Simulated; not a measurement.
# O2TmRb, r2SCAN: a self-consistent calculation at fixed positions

Program: an electronic-structure code (development build), plane waves with its own PAW datasets. The cell is disordered. It was generated, and needn't be a real material.

## Input

Lengths are in Å, energies in eV and positions fractional. Keys for the starting density, mixing and convergence are left out.

```yaml
crystal:
  lattice:
    - [3.922482, 0.093221, -0.24464]
    - [-0.369447, 4.632513, -0.052314]
    - [0.769681, 0.325897, 3.641286]
  atoms:
    - { symbol: O, position: [0.989467, 0.117945, 0.351221] }
    - { symbol: O, position: [0.982004, 0.358392, 0.766793] }
    - { symbol: Tm, position: [0.750049, 0.549743, 0.287728] }
    - { symbol: Rb, position: [0.341636, 0.949707, 0.819106] }
kpoints:
  mp_grid: { grid: [5, 4, 5], shift: [0.0, 0.5, 0.5] }
magnetization:
  spin_polarized: false
scf:
  occupations: { method: fermi_dirac, width: 0.0494 }
  lower_state_search: standard
hamiltonian:
  pseudopotentials: { kind: paw }
  xc: r2scan
basis:
  ecutwfc: 500
```

## Result

- Free energy: -17336.0405 eV per cell, -4334.0101 eV per atom (its zero depends on the PAW datasets)
- Energy extrapolated to zero smearing: -17335.9927 eV per cell
- Valence electrons: 44
- k-points at the start of the run: 50
- Spin: not polarised

Electrons near each atom are the smooth valence density's integral over a sphere (radii in Å: O 0.95, Tm 1.40, Rb 1.40). The spheres may overlap, only waves up to 11 Å⁻¹ are summed, and the values aren't ionic charges.

| Atom | Electrons |
|---|---|
| O 1 | 5.58 |
| O 2 | 5.59 |
| Tm 3 | 20.98 |
| Rb 4 | 7.67 |

Long-wave Fourier components of the smooth valence density, as the integral over the cell of the density times exp(-iG·r), in electrons:

| h k l | d, Å | Re | Im |
|---|---|---|---|
| 0 1 0 | 4.630 | -11.5 | -0.16 |
| 1 0 0 | 3.880 | 7.41 | 14.3 |
| 0 0 1 | 3.687 | -4.37 | -11.3 |
| 1 -1 0 | 3.073 | 1.45 | -11.4 |
| 0 1 1 | 2.985 | 7.38 | 13.3 |
| 1 0 1 | 2.900 | 14.8 | -6.35 |
| 1 1 0 | 2.884 | -4.78 | -25.0 |
| 0 1 -1 | 2.792 | -1.73 | -11.2 |
| 1 0 -1 | 2.492 | -18.5 | -3.67 |
| 1 1 1 | 2.464 | -10.3 | 1.88 |
| 1 -1 1 | 2.451 | -15.5 | -10.3 |
| 0 2 0 | 2.315 | 12.6 | -6.28 |
| 1 -1 -1 | 2.279 | 7.51 | 11.5 |
| 1 1 -1 | 2.118 | 7.51 | 3.24 |

This state isn't known to be the ground state. Spin polarisation was switched off, and a magnetic state may lie much lower.
